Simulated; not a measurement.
# H3Mg6, r2SCAN: a self-consistent calculation at fixed positions

Program: an electronic-structure code (development build), plane waves with its own PAW datasets. The cell is a known structure type with other elements put in, then strained and with its atoms displaced. It was generated, and needn't be a real material.

## Input

Lengths are in Å, energies in eV and positions fractional. Keys for the starting density, mixing and convergence are left out.

```yaml
crystal:
  lattice:
    - [4.54576, 0.097739, -0.082112]
    - [-2.188236, 3.80302, -0.002063]
    - [-0.114379, -0.069356, 6.310089]
  atoms:
    - { symbol: H, position: [0.489253, 0.474737, 0.180123] }
    - { symbol: H, position: [0.015744, 0.486484, 0.82645] }
    - { symbol: H, position: [0.507374, 0.964941, 0.494495] }
    - { symbol: Mg, position: [0.831967, 0.162924, 0.163313] }
    - { symbol: Mg, position: [0.680461, 0.804178, 0.84245] }
    - { symbol: Mg, position: [0.822428, 0.656692, 0.470322] }
    - { symbol: Mg, position: [0.17763, 0.866743, 0.1574] }
    - { symbol: Mg, position: [0.34875, 0.178799, 0.807755] }
    - { symbol: Mg, position: [0.113826, 0.350836, 0.48786] }
kpoints:
  mp_grid: { grid: [5, 5, 3], shift: [0.0, 0.5, 0.0] }
magnetization:
  spin_polarized: false
scf:
  occupations: { method: fermi_dirac, width: 0.1386 }
  lower_state_search: "off"
hamiltonian:
  pseudopotentials: { kind: paw }
  xc: r2scan
total_charge: 2
basis:
  ecutwfc: 500
```

## Result

- Free energy: -11613.7539 eV per cell, -1290.4171 eV per atom (its zero depends on the PAW datasets)
- Energy extrapolated to zero smearing: -11613.6732 eV per cell
- Valence electrons: 61
- k-points at the start of the run: 38
- Spin: not polarised

Electrons near each atom are the smooth valence density's integral over a sphere (radii in Å: H 0.66, Mg 1.40). The spheres may overlap, only waves up to 11 Å⁻¹ are summed, and the values aren't ionic charges.

| Atom | Electrons |
|---|---|
| H 1 | 0.55 |
| H 2 | 0.53 |
| H 3 | 0.54 |
| Mg 4 | 9.14 |
| Mg 5 | 9.05 |
| Mg 6 | 9.10 |
| Mg 7 | 9.08 |
| Mg 8 | 9.03 |
| Mg 9 | 9.13 |

Long-wave Fourier components of the smooth valence density, as its integral over the cell times exp(-iG·r), in electrons:

| h k l | d, Å | Re | Im |
|---|---|---|---|
| 0 0 1 | 6.306 | -0.18 | -1.72 |
| 1 0 0 | 3.986 | 8.21 | 2.34 |
| 0 1 0 | 3.849 | 5.63 | -0.35 |
| 1 -1 0 | 3.839 | 6.54 | -0.47 |
| 1 0 -1 | 3.435 | -8.60 | 11.9 |
| 0 1 -1 | 3.316 | 14.1 | 2.14 |
| 1 -1 -1 | 3.308 | -3.51 | -12.2 |
| 1 0 1 | 3.307 | -6.72 | -12.8 |
| 0 1 1 | 3.255 | 14.5 | -0.43 |
| 1 -1 1 | 3.251 | -2.09 | 9.95 |
| 0 0 2 | 3.153 | -0.78 | 2.25 |
| 1 0 -2 | 2.525 | 11.9 | 10.3 |
| 0 1 -2 | 2.465 | -8.41 | 7.62 |
| 1 -1 -2 | 2.460 | 1.13 | -7.92 |

This state isn't known to be the ground state.
